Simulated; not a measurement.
# Nd2P2, PBE: a self-consistent calculation at fixed positions

Program: an electronic-structure code (development build), plane waves with its own PAW datasets. The cell is a known structure type with other elements put in, at an estimated volume. It was generated, and needn't be a real material.

## Input

Lengths are in Å, energies in eV and positions fractional. Keys for the starting density, mixing and convergence are left out.

```yaml
crystal:
  lattice:
    - [2.927245, 2.927245, 5.85449]
    - [-2.927245, 2.927245, 0.0]
    - [2.927245, 2.927245, 0.0]
  atoms:
    - { symbol: Nd, position: [0.0, 0.0, 0.0] }
    - { symbol: Nd, position: [0.5, 0.5, 0.0] }
    - { symbol: P, position: [0.0, 0.5, 0.5] }
    - { symbol: P, position: [0.5, 0.0, 0.5] }
kpoints:
  mp_grid: { grid: [3, 4, 5], shift: [0.0, 0.5, 0.5] }
magnetization:
  spin_polarized: true
  magnetic_field: -15.52
scf:
  occupations: { method: fermi_dirac }
hamiltonian:
  pseudopotentials: { kind: paw }
  xc: pbe
basis:
  ecutwfc: 420
```

## Result

- Free energy: -16179.2529 eV per cell, -4044.8132 eV per atom (its zero depends on the PAW datasets)
- Energy extrapolated to zero smearing: -16179.1844 eV per cell
- Valence electrons: 38
- k-points at the start of the run: 30 (the crystal's symmetry wasn't imposed)
- Spin: collinear
- Total spin moment of the cell: about -6.0 μB

Electrons near each atom are the smooth valence density's integral over a sphere (radii in Å: Nd 1.40, P 1.39). The spheres may overlap, only waves up to 11 Å⁻¹ are summed, and the values aren't ionic charges. The spin moments are the program's own, from other spheres that don't overlap.

| Atom | Electrons | Spin moment, μB |
|---|---|---|
| Nd 1 | 11.50 | -3.03 |
| Nd 2 | 11.50 | -3.03 |
| P 3 | 4.56 | 0.12 |
| P 4 | 4.56 | 0.12 |

Long-wave Fourier components of the smooth valence density, as its integral over the cell times exp(-iG·r), in electrons:

| h k l | d, Å | Re | Im |
|---|---|---|---|
| 0 0 1 | 3.380 | 10.3 | 0.00 |
| 1 1 0 | 3.380 | 10.3 | 0.00 |
| 1 -1 0 | 3.380 | 10.3 | 0.00 |
| 2 0 1 | 3.380 | 10.3 | 0.00 |
| 1 1 1 | 2.927 | 16.2 | 0.00 |
| 1 -1 1 | 2.927 | 16.1 | 0.00 |
| 2 0 0 | 2.927 | 16.2 | 0.00 |
| 3 1 1 | 2.070 | 7.66 | 0.00 |
| 3 -1 1 | 2.070 | 7.66 | 0.00 |
| 0 2 0 | 2.070 | 7.66 | 0.00 |
| 1 1 -1 | 2.070 | 7.66 | 0.00 |
| 1 -1 -1 | 2.070 | 7.66 | 0.00 |
| 2 0 2 | 2.070 | 7.66 | 0.00 |
| 0 2 1 | 1.765 | 4.48 | 0.00 |

This state isn't known to be the ground state. An open f shell has many self-consistent states, and a run often ends in a higher one.
